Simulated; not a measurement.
# Tb2Rh2Mg3, PBE: a self-consistent calculation at fixed positions

Program: an electronic-structure code (development build), plane waves with its own PAW datasets. The cell is a known structure type with other elements put in, then strained and with its atoms displaced. It was generated, and needn't be a real material.

## Input

Lengths are in Å, energies in eV and positions fractional. Keys for the starting density, mixing and convergence are left out.

```yaml
crystal:
  lattice:
    - [4.197001, -0.021822, 0.03233]
    - [2.156645, -10.769755, -0.039396]
    - [-0.029725, -0.019173, -3.81436]
  atoms:
    - { symbol: Tb, position: [0.167316, 0.637103, 0.052828] }
    - { symbol: Tb, position: [0.757848, 0.361449, 0.016245] }
    - { symbol: Rh, position: [0.285803, 0.429032, 0.426538] }
    - { symbol: Rh, position: [0.772271, 0.556308, 0.557937] }
    - { symbol: Mg, position: [0.418016, 0.154088, 0.490754] }
    - { symbol: Mg, position: [0.604012, 0.841979, 0.564823] }
    - { symbol: Mg, position: [0.03497, 0.994227, 0.001625] }
kpoints:
  mp_grid: { grid: [5, 2, 5], shift: [0.5, 0.0, 0.0] }
magnetization:
  spin_polarized: false
scf:
  occupations: { method: fermi_dirac }
  lower_state_search: "off"
hamiltonian:
  pseudopotentials: { kind: paw }
  xc: pbe
basis:
  ecutwfc: 420
```

## Result

- Free energy: -38456.1525 eV per cell, -5493.7361 eV per atom (its zero depends on the PAW datasets)
- Energy extrapolated to zero smearing: -38455.3189 eV per cell
- Valence electrons: 102
- k-points at the start of the run: 26
- Spin: not polarised

Electrons near each atom are the smooth valence density's integral over a sphere (radii in Å: Tb 1.40, Rh 1.40, Mg 1.40). The spheres may overlap, only waves up to 11 Å⁻¹ are summed, and the values aren't ionic charges.

| Atom | Electrons |
|---|---|
| Tb 1 | 16.98 |
| Tb 2 | 17.03 |
| Rh 3 | 16.50 |
| Rh 4 | 16.42 |
| Mg 5 | 8.78 |
| Mg 6 | 8.79 |
| Mg 7 | 8.76 |

Long-wave Fourier components of the smooth valence density, as its integral over the cell times exp(-iG·r), in electrons:

| h k l | d, Å | Re | Im |
|---|---|---|---|
| 0 1 0 | 10.758 | -33.3 | -1.01 |
| 0 2 0 | 5.379 | 17.3 | 2.30 |
| 1 1 0 | 4.127 | -0.94 | 4.35 |
| 1 0 0 | 4.111 | 1.07 | 1.24 |
| 0 0 1 | 3.814 | -3.95 | -4.41 |
| 1 2 0 | 3.639 | -3.98 | -8.92 |
| 0 1 1 | 3.606 | -1.06 | 6.72 |
| 1 -1 0 | 3.605 | -5.83 | -9.84 |
| 0 3 0 | 3.586 | 6.43 | -0.63 |
| 0 1 -1 | 3.583 | 8.09 | -4.97 |
| 0 2 1 | 3.126 | -4.56 | 0.36 |
| 0 2 -1 | 3.096 | -6.00 | 1.18 |
| 1 3 0 | 3.021 | 14.1 | 4.08 |
| 1 -2 0 | 2.988 | 23.4 | 5.95 |

This state isn't known to be the ground state.
